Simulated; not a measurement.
# Cu2Ni2O4, r2SCAN: a self-consistent calculation at fixed positions

Program: an electronic-structure code (development build), plane waves with its own PAW datasets. The cell is a known structure type with other elements put in, then strained and with its atoms displaced. It was generated, and needn't be a real material.

## Input

Lengths are in Å, energies in eV and positions fractional. Keys for the starting density, mixing and convergence are left out.

```yaml
crystal:
  lattice:
    - [1.448667, 2.476569, 0.012622]
    - [-1.426438, 2.463736, 0.008523]
    - [0.016197, 0.048237, 11.150583]
  atoms:
    - { symbol: Cu, position: [0.363902, 0.32576, 0.246996] }
    - { symbol: Cu, position: [0.695467, 0.705226, 0.745984] }
    - { symbol: Ni, position: [0.965464, 0.057332, 0.008873] }
    - { symbol: Ni, position: [0.020391, 0.969035, 0.514845] }
    - { symbol: O, position: [0.29929, 0.31924, 0.08739] }
    - { symbol: O, position: [0.702522, 0.657948, 0.575198] }
    - { symbol: O, position: [0.315024, 0.344091, 0.430117] }
    - { symbol: O, position: [0.698467, 0.682835, 0.931444] }
kpoints:
  mp_grid: { grid: [7, 7, 2], shift: [0.5, 0.5, 0.5] }
magnetization:
  spin_polarized: false
scf:
  occupations: { method: fermi_dirac }
  lower_state_search: "off"
hamiltonian:
  pseudopotentials: { kind: paw }
  xc: r2scan
basis:
  ecutwfc: 500
```

## Result

- Free energy: -27221.5649 eV per cell, -3402.6956 eV per atom (its zero depends on the PAW datasets)
- Energy extrapolated to zero smearing: -27221.4780 eV per cell
- Valence electrons: 98
- k-points at the start of the run: 49
- Spin: not polarised

Electrons near each atom are the smooth valence density's integral over a sphere (radii in Å: Cu 1.40, Ni 1.38, O 0.95). The spheres may overlap, only waves up to 11 Å⁻¹ are summed, and the values aren't ionic charges.

| Atom | Electrons |
|---|---|
| Cu 1 | 18.75 |
| Cu 2 | 18.51 |
| Ni 3 | 19.40 |
| Ni 4 | 19.64 |
| O 5 | 5.86 |
| O 6 | 5.91 |
| O 7 | 5.74 |
| O 8 | 5.78 |

Long-wave Fourier components of the smooth valence density, as its integral over the cell times exp(-iG·r), in electrons:

| h k l | d, Å | Re | Im |
|---|---|---|---|
| 0 0 1 | 11.150 | -0.27 | 0.21 |
| 0 0 2 | 5.575 | 10.3 | -7.27 |
| 0 0 3 | 3.717 | -0.34 | 1.52 |
| 0 0 4 | 2.788 | 47.5 | -4.17 |
| 1 0 0 | 2.494 | 5.87 | 3.67 |
| 0 1 0 | 2.475 | 6.22 | -0.91 |
| 1 1 0 | 2.470 | -1.50 | 3.85 |
| 1 0 1 | 2.438 | -28.3 | 8.55 |
| 1 0 -1 | 2.431 | 28.3 | -1.16 |
| 0 1 1 | 2.417 | -30.0 | -3.90 |
| 1 1 1 | 2.416 | 23.8 | -7.69 |
| 0 1 -1 | 2.415 | 30.8 | -9.79 |
| 1 1 -1 | 2.407 | -25.2 | 2.71 |
| 1 0 2 | 2.283 | 32.1 | -3.72 |

This state isn't known to be the ground state.
